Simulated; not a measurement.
# GaRb2AuO, PBE: a self-consistent calculation at fixed positions

Program: an electronic-structure code (development build), plane waves with its own PAW datasets. The cell is a crystal's, with a point defect. It was generated, and needn't be a real material.

## Input

Lengths are in Å, energies in eV and positions fractional. Keys for the starting density, mixing and convergence are left out.

```yaml
crystal:
  lattice:
    - [5.120304, -0.123647, 0.083286]
    - [-0.123647, 5.111807, -0.008306]
    - [0.083286, -0.008306, 5.286233]
  atoms:
    - { symbol: Ga, position: [0.512324, 0.488297, 0.007265] }
    - { symbol: Rb, position: [0.991346, 0.502608, 0.508061] }
    - { symbol: Rb, position: [0.492905, 0.985252, 0.502094] }
    - { symbol: Au, position: [0.959631, 0.991123, 0.980725] }
    - { symbol: O, position: [0.517807, 0.492924, 0.483773] }
kpoints:
  mp_grid: { grid: [4, 4, 4], shift: [0.5, 0.0, 0.0] }
magnetization:
  spin_polarized: false
scf:
  occupations: { method: fermi_dirac }
  lower_state_search: "off"
hamiltonian:
  pseudopotentials: { kind: paw }
  xc: pbe
basis:
  ecutwfc: 420
```

## Result

- Free energy: -24033.6675 eV per cell, -4806.7335 eV per atom (its zero depends on the PAW datasets)
- Energy extrapolated to zero smearing: -24033.6457 eV per cell
- Valence electrons: 56
- k-points at the start of the run: 32
- Spin: not polarised

Electrons near each atom are the smooth valence density's integral over a sphere (radii in Å: Ga 1.40, Rb 1.40, Au 1.40, O 0.95). The spheres may overlap, only waves up to 11 Å⁻¹ are summed, and the values aren't ionic charges.

| Atom | Electrons |
|---|---|
| Ga 1 | 11.49 |
| Rb 2 | 7.55 |
| Rb 3 | 7.55 |
| Au 4 | 17.72 |
| O 5 | 5.53 |

Long-wave Fourier components of the smooth valence density, as its integral over the cell times exp(-iG·r), in electrons:

| h k l | d, Å | Re | Im |
|---|---|---|---|
| 0 0 1 | 5.284 | 8.13 | 1.31 |
| 1 0 0 | 5.114 | -1.31 | 5.58 |
| 0 1 0 | 5.107 | -0.89 | 0.54 |
| 1 0 1 | 3.735 | 8.26 | 6.42 |
| 1 -1 0 | 3.704 | 18.0 | 0.30 |
| 0 1 -1 | 3.676 | 9.09 | -2.74 |
| 0 1 1 | 3.669 | 8.75 | 2.13 |
| 1 0 -1 | 3.618 | 8.70 | 0.80 |
| 1 1 0 | 3.530 | 17.5 | 2.85 |
| 1 -1 1 | 3.069 | 24.3 | 2.07 |
| 1 -1 -1 | 2.999 | 24.6 | 1.47 |
| 1 1 1 | 2.963 | 23.2 | 4.72 |
| 1 1 -1 | 2.908 | 23.7 | 4.20 |
| 0 0 2 | 2.642 | 29.4 | 2.17 |

This state isn't known to be the ground state.
